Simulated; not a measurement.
# RhLiO2, a composed functional: a self-consistent calculation at fixed positions

Program: an electronic-structure code (development build), plane waves with its own PAW datasets. The cell matches entry 1008161 of the Crystallography Open Database, at 0.975 times its volume per atom.

## Input

Lengths are in Å, energies in eV and positions fractional. Keys for the starting density, mixing and convergence are left out.

```yaml
crystal:
  lattice:
    - [1.49722812, 0.86442614, 4.72635256]
    - [-1.49722812, 0.86442614, 4.72635256]
    - [0.0, -1.72885228, 4.72635256]
  atoms:
    - { symbol: Rh, position: [0.0, 0.0, 0.0] }
    - { symbol: Li, position: [0.5, 0.5, 0.5] }
    - { symbol: O, position: [0.25, 0.25, 0.25] }
    - { symbol: O, position: [0.75, 0.75, 0.75] }
kpoints:
  mp_grid: { grid: [7, 7, 7], shift: [0.5, 0.5, 0.5] }
magnetization:
  spin_polarized: false
scf:
  occupations: { method: fermi_dirac }
  lower_state_search: "off"
hamiltonian:
  pseudopotentials: { kind: paw }
  xc: { exchange: r2scan, correlation: pbesol }
basis:
  ecutwfc: 500
```

## Result

- Free energy: -7769.3391 eV per cell, -1942.3348 eV per atom (its zero depends on the PAW datasets)
- Energy extrapolated to zero smearing: -7769.3391 eV per cell
- Valence electrons: 32
- k-points at the start of the run: 44
- Spin: not polarised

Electrons near each atom are the smooth valence density's integral over a sphere (radii in Å: Rh 1.40, Li 1.40, O 0.95). The spheres may overlap, only waves up to 11 Å⁻¹ are summed, and the values aren't ionic charges.

| Atom | Electrons |
|---|---|
| Rh 1 | 16.49 |
| Li 2 | 3.40 |
| O 3 | 5.72 |
| O 4 | 5.72 |

Long-wave Fourier components of the smooth valence density, as its integral over the cell times exp(-iG·r), in electrons:

| h k l | d, Å | Re | Im |
|---|---|---|---|
| 1 1 1 | 4.726 | 11.4 | 0.00 |
| 0 0 1 | 2.551 | 7.46 | 0.00 |
| 1 0 0 | 2.551 | 7.46 | 0.00 |
| 0 1 0 | 2.551 | 7.46 | 0.00 |
| 1 1 0 | 2.436 | 2.76 | 0.00 |
| 0 1 1 | 2.436 | 2.76 | 0.00 |
| 1 0 1 | 2.436 | 2.76 | 0.00 |
| 2 2 2 | 2.363 | 2.73 | 0.00 |
| 1 1 2 | 2.093 | 15.1 | 0.00 |
| 2 1 1 | 2.093 | 15.1 | 0.00 |
| 1 2 1 | 2.093 | 15.1 | 0.00 |
| 2 1 2 | 1.914 | 4.88 | 0.00 |
| 2 2 1 | 1.914 | 4.88 | 0.00 |
| 1 2 2 | 1.914 | 4.88 | 0.00 |

This state isn't known to be the ground state.
